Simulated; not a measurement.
# CoF2O2Nb4, r2SCAN: a self-consistent calculation at fixed positions

Program: an electronic-structure code (development build), plane waves with its own PAW datasets. The cell is disordered. It was generated, and needn't be a real material.

## Input

Lengths are in Å, energies in eV and positions fractional. Keys for the starting density, mixing and convergence are left out.

```yaml
crystal:
  lattice:
    - [5.213659, 0.462838, -0.884982]
    - [0.324469, 4.894749, 0.883792]
    - [-0.456151, -0.190719, 4.948142]
  atoms:
    - { symbol: Co, position: [0.808296, 0.094625, 0.167398] }
    - { symbol: F, position: [0.729522, 0.436031, 0.875291] }
    - { symbol: F, position: [0.581032, 0.494968, 0.492957] }
    - { symbol: O, position: [0.074697, 0.049896, 0.935823] }
    - { symbol: O, position: [0.41144, 0.091615, 0.258278] }
    - { symbol: Nb, position: [0.366948, 0.250066, 0.742569] }
    - { symbol: Nb, position: [0.002277, 0.562607, 0.240177] }
    - { symbol: Nb, position: [0.438664, 0.704192, 0.042663] }
    - { symbol: Nb, position: [0.765641, 0.844669, 0.657046] }
kpoints:
  mp_grid: { grid: [4, 4, 4], shift: [0.0, 0.5, 0.5] }
magnetization:
  spin_polarized: false
scf:
  occupations: { method: gaussian, width: 0.1222 }
  lower_state_search: "off"
hamiltonian:
  pseudopotentials: { kind: paw }
  xc: r2scan
basis:
  ecutwfc: 500
```

## Result

- Free energy: -26136.0403 eV per cell, -2904.0045 eV per atom (its zero depends on the PAW datasets)
- Energy extrapolated to zero smearing: -26136.0105 eV per cell
- Valence electrons: 95
- k-points at the start of the run: 32
- Spin: not polarised

Electrons near each atom are the smooth valence density's integral over a sphere (radii in Å: Co 1.39, F 0.96, O 0.95, Nb 1.40). The spheres may overlap, only waves up to 11 Å⁻¹ are summed, and the values aren't ionic charges.

| Atom | Electrons |
|---|---|
| Co 1 | 16.85 |
| F 2 | 6.86 |
| F 3 | 6.81 |
| O 4 | 5.63 |
| O 5 | 5.53 |
| Nb 6 | 11.28 |
| Nb 7 | 11.35 |
| Nb 8 | 11.33 |
| Nb 9 | 11.20 |

Long-wave Fourier components of the smooth valence density, as its integral over the cell times exp(-iG·r), in electrons:

| h k l | d, Å | Re | Im |
|---|---|---|---|
| 1 0 0 | 5.060 | -5.64 | 16.8 |
| 0 1 0 | 4.876 | 3.61 | -4.01 |
| 0 0 1 | 4.732 | 14.3 | -6.53 |
| 1 0 -1 | 4.071 | 0.00 | 8.71 |
| 1 1 0 | 3.833 | 2.82 | 4.71 |
| 0 1 1 | 3.729 | 7.22 | -5.59 |
| 1 -1 0 | 3.258 | 7.14 | 2.98 |
| 1 -1 -1 | 3.152 | -19.4 | -11.9 |
| 0 1 -1 | 3.138 | 6.51 | 2.24 |
| 1 1 -1 | 3.099 | 8.45 | -1.65 |
| 1 0 1 | 3.056 | 8.12 | -8.99 |
| 1 1 1 | 2.872 | 15.4 | -12.8 |
| 2 0 -1 | 2.547 | -7.84 | 15.0 |
| 2 0 0 | 2.530 | -3.15 | 12.8 |

This state isn't known to be the ground state.
